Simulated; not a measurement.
# Ca4C6Li2H2, r2SCAN: a self-consistent calculation at fixed positions

Program: an electronic-structure code (development build), plane waves with its own PAW datasets. The cell matches entry 4103659 of the Crystallography Open Database, at 1.022 times its volume per atom.

## Input

Lengths are in Å, energies in eV and positions fractional. Keys for the starting density, mixing and convergence are left out.

```yaml
crystal:
  lattice:
    - [6.873043, 0.0, 0.0]
    - [0.0, 6.873043, 0.0]
    - [0.0, 0.0, 3.778985]
  atoms:
    - { symbol: Ca, position: [0.18142, 0.68142, 0.5] }
    - { symbol: Ca, position: [0.31858, 0.18142, 0.5] }
    - { symbol: Ca, position: [0.81858, 0.31858, 0.5] }
    - { symbol: Ca, position: [0.68142, 0.81858, 0.5] }
    - { symbol: C, position: [0.63735, 0.13735, 0.0] }
    - { symbol: C, position: [0.86265, 0.63735, 0.0] }
    - { symbol: C, position: [0.36265, 0.86265, 0.0] }
    - { symbol: C, position: [0.13735, 0.36265, 0.0] }
    - { symbol: C, position: [0.0, 0.5, 0.0] }
    - { symbol: C, position: [0.5, 0.0, 0.0] }
    - { symbol: Li, position: [0.0, 0.0, 0.0] }
    - { symbol: Li, position: [0.5, 0.5, 0.0] }
    - { symbol: H, position: [0.0, 0.0, 0.5] }
    - { symbol: H, position: [0.5, 0.5, 0.5] }
kpoints:
  mp_grid: { grid: [3, 3, 5], shift: [0.5, 0.5, 0.5] }
magnetization:
  spin_polarized: false
scf:
  occupations: { method: gaussian, width: 0.0577 }
  lower_state_search: "off"
hamiltonian:
  pseudopotentials: { kind: paw }
  xc: r2scan
basis:
  ecutwfc: 500
```

## Result

- Free energy: -9244.1081 eV per cell, -660.2934 eV per atom (its zero depends on the PAW datasets)
- Energy extrapolated to zero smearing: -9244.1081 eV per cell
- Valence electrons: 72
- k-points at the start of the run: 9
- Spin: not polarised

Electrons near each atom are the smooth valence density's integral over a sphere (radii in Å: Ca 1.40, C 1.06, Li 1.40, H 0.66). The spheres may overlap, only waves up to 11 Å⁻¹ are summed, and the values aren't ionic charges.

| Atom | Electrons |
|---|---|
| Ca 1 | 8.51 |
| Ca 2 | 8.51 |
| Ca 3 | 8.51 |
| Ca 4 | 8.51 |
| C 5 | 4.14 |
| C 6 | 4.14 |
| C 7 | 4.14 |
| C 8 | 4.14 |
| C 9 | 4.69 |
| C 10 | 4.69 |
| Li 11 | 2.77 |
| Li 12 | 2.77 |
| H 13 | 0.67 |
| H 14 | 0.67 |

Long-wave Fourier components of the smooth valence density, as its integral over the cell times exp(-iG·r), in electrons:

| h k l | d, Å | Re | Im |
|---|---|---|---|
| 1 1 0 | 4.860 | -10.9 | 0.00 |
| 1 -1 0 | 4.860 | -10.9 | 0.00 |
| 0 0 1 | 3.779 | -6.45 | 0.00 |
| 0 2 0 | 3.437 | -7.38 | 0.00 |
| 2 0 0 | 3.437 | -7.38 | 0.00 |
| 1 2 0 | 3.074 | -8.15 | 0.00 |
| 1 -2 0 | 3.074 | 8.15 | 0.00 |
| 2 1 0 | 3.074 | 8.15 | 0.00 |
| 2 -1 0 | 3.074 | -8.15 | 0.00 |
| 1 1 1 | 2.983 | -2.55 | 0.00 |
| 1 1 -1 | 2.983 | -2.55 | 0.00 |
| 1 -1 1 | 2.983 | -2.55 | 0.00 |
| 1 -1 -1 | 2.983 | -2.55 | 0.00 |
| 0 2 1 | 2.542 | 17.0 | 0.00 |

This state isn't known to be the ground state.
